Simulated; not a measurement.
# Sn4Cu4Ho3, PBE: a self-consistent calculation at fixed positions

Program: an electronic-structure code (development build), plane waves with its own PAW datasets. The cell is a known structure type with other elements put in, at an estimated volume. It was generated, and needn't be a real material.

## Input

Lengths are in Å, energies in eV and positions fractional. Keys for the starting density, mixing and convergence are left out.

```yaml
crystal:
  lattice:
    - [0.0, 0.0, 4.423339]
    - [0.0, -7.026516, 0.0]
    - [7.34639, 3.513258, -2.21167]
  atoms:
    - { symbol: Sn, position: [0.5, 0.804, 0.0] }
    - { symbol: Sn, position: [0.5, 0.196, 0.0] }
    - { symbol: Cu, position: [0.3316, 0.1416, 0.6632] }
    - { symbol: Cu, position: [0.6684, 0.8584, 0.3368] }
    - { symbol: Cu, position: [0.3316, 0.5216, 0.6632] }
    - { symbol: Cu, position: [0.6684, 0.4784, 0.3368] }
    - { symbol: Ho, position: [0.1293, 0.1293, 0.2586] }
    - { symbol: Ho, position: [0.8707, 0.8707, 0.7414] }
    - { symbol: Ho, position: [0.0, 0.5, 0.0] }
    - { symbol: Sn, position: [0.211, 0.711, 0.422] }
    - { symbol: Sn, position: [0.789, 0.289, 0.578] }
kpoints:
  mp_grid: { grid: [4, 3, 3], shift: [0.0, 0.0, 0.0] }
magnetization:
  spin_polarized: false
scf:
  occupations: { method: fermi_dirac }
  lower_state_search: "off"
hamiltonian:
  pseudopotentials: { kind: paw }
  xc: pbe
basis:
  ecutwfc: 420
```

## Result

- Free energy: -84553.3226 eV per cell, -7686.6657 eV per atom (its zero depends on the PAW datasets)
- Energy extrapolated to zero smearing: -84552.2437 eV per cell
- Valence electrons: 195
- k-points at the start of the run: 14
- Spin: not polarised

Electrons near each atom are the smooth valence density's integral over a sphere (radii in Å: Sn 1.40, Cu 1.40, Ho 1.40). The spheres may overlap, only waves up to 11 Å⁻¹ are summed, and the values aren't ionic charges.

| Atom | Electrons |
|---|---|
| Sn 1 | 12.56 |
| Sn 2 | 12.56 |
| Cu 3 | 18.57 |
| Cu 4 | 18.57 |
| Cu 5 | 18.57 |
| Cu 6 | 18.57 |
| Ho 7 | 18.97 |
| Ho 8 | 18.97 |
| Ho 9 | 18.98 |
| Sn 10 | 12.43 |
| Sn 11 | 12.43 |

Long-wave Fourier components of the smooth valence density, as its integral over the cell times exp(-iG·r), in electrons:

| h k l | d, Å | Re | Im |
|---|---|---|---|
| 0 0 1 | 7.346 | -17.4 | 0.00 |
| 0 1 -1 | 6.339 | -3.64 | 0.00 |
| 0 1 0 | 6.339 | -3.64 | 0.00 |
| 1 0 0 | 4.236 | -9.16 | 0.00 |
| 1 0 -1 | 4.236 | -9.16 | 0.00 |
| 0 1 -2 | 4.018 | 3.76 | 0.00 |
| 0 1 1 | 4.018 | 3.76 | 0.00 |
| 1 -1 0 | 3.743 | 13.1 | 0.00 |
| 1 1 -1 | 3.743 | 13.1 | 0.00 |
| 0 0 2 | 3.673 | -14.6 | 0.00 |
| 0 2 -1 | 3.513 | 3.58 | 0.00 |
| 1 1 0 | 3.335 | -17.9 | 0.00 |
| 1 -1 1 | 3.335 | -17.9 | 0.00 |
| 1 1 -2 | 3.335 | -17.9 | 0.00 |

This state isn't known to be the ground state.
